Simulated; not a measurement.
# Si2La2Ru2B, r2SCAN: a self-consistent calculation at fixed positions

Program: an electronic-structure code (development build), plane waves with its own PAW datasets. The cell is a crystal's, with a point defect. It was generated, and needn't be a real material.

## Input

Lengths are in Å, energies in eV and positions fractional. Keys for the starting density, mixing and convergence are left out.

```yaml
crystal:
  lattice:
    - [4.359597, -0.009251, 0.014438]
    - [-0.009251, 4.398351, 0.020016]
    - [0.024268, 0.033643, 7.351851]
  atoms:
    - { symbol: Si, position: [0.284487, 0.171332, 0.175058] }
    - { symbol: Si, position: [0.766574, 0.784651, 0.830297] }
    - { symbol: La, position: [0.224525, 0.260063, 0.697156] }
    - { symbol: La, position: [0.75694, 0.76975, 0.340825] }
    - { symbol: Ru, position: [0.702924, 0.295273, 0.994926] }
    - { symbol: Ru, position: [0.277883, 0.799286, 0.001346] }
    - { symbol: B, position: [0.496215, 0.269284, 0.381753] }
kpoints:
  mp_grid: { grid: [4, 4, 3], shift: [0.5, 0.0, 0.0] }
magnetization:
  spin_polarized: false
scf:
  occupations: { method: fermi_dirac }
  lower_state_search: "off"
hamiltonian:
  pseudopotentials: { kind: paw }
  xc: r2scan
basis:
  ecutwfc: 500
```

## Result

- Free energy: -25746.9035 eV per cell, -3678.1291 eV per atom (its zero depends on the PAW datasets)
- Energy extrapolated to zero smearing: -25746.8258 eV per cell
- Valence electrons: 65
- k-points at the start of the run: 24
- Spin: not polarised

Electrons near each atom are the smooth valence density's integral over a sphere (radii in Å: Si 1.40, La 1.40, Ru 1.40, B 1.15). The spheres may overlap, only waves up to 11 Å⁻¹ are summed, and the values aren't ionic charges.

| Atom | Electrons |
|---|---|
| Si 1 | 4.38 |
| Si 2 | 3.54 |
| La 3 | 8.26 |
| La 4 | 8.31 |
| Ru 5 | 15.25 |
| Ru 6 | 15.45 |
| B 7 | 2.95 |

Long-wave Fourier components of the smooth valence density, as its integral over the cell times exp(-iG·r), in electrons:

| h k l | d, Å | Re | Im |
|---|---|---|---|
| 0 0 1 | 7.351 | 22.6 | -0.60 |
| 0 1 0 | 4.398 | 2.05 | -2.18 |
| 1 0 0 | 4.359 | -7.08 | -0.22 |
| 0 1 1 | 3.790 | 6.99 | -0.95 |
| 1 0 1 | 3.761 | 1.84 | 0.89 |
| 0 1 -1 | 3.759 | -5.26 | 1.65 |
| 1 0 -1 | 3.739 | -10.5 | -3.92 |
| 0 0 2 | 3.676 | 14.3 | 4.22 |
| 1 -1 0 | 3.103 | -7.65 | -7.87 |
| 1 1 0 | 3.090 | 8.36 | -2.64 |
| 1 -1 -1 | 2.860 | -17.5 | -6.32 |
| 1 1 1 | 2.860 | 20.9 | -5.74 |
| 1 -1 1 | 2.857 | -21.3 | -5.83 |
| 1 1 -1 | 2.837 | 18.2 | -5.25 |

This state isn't known to be the ground state.
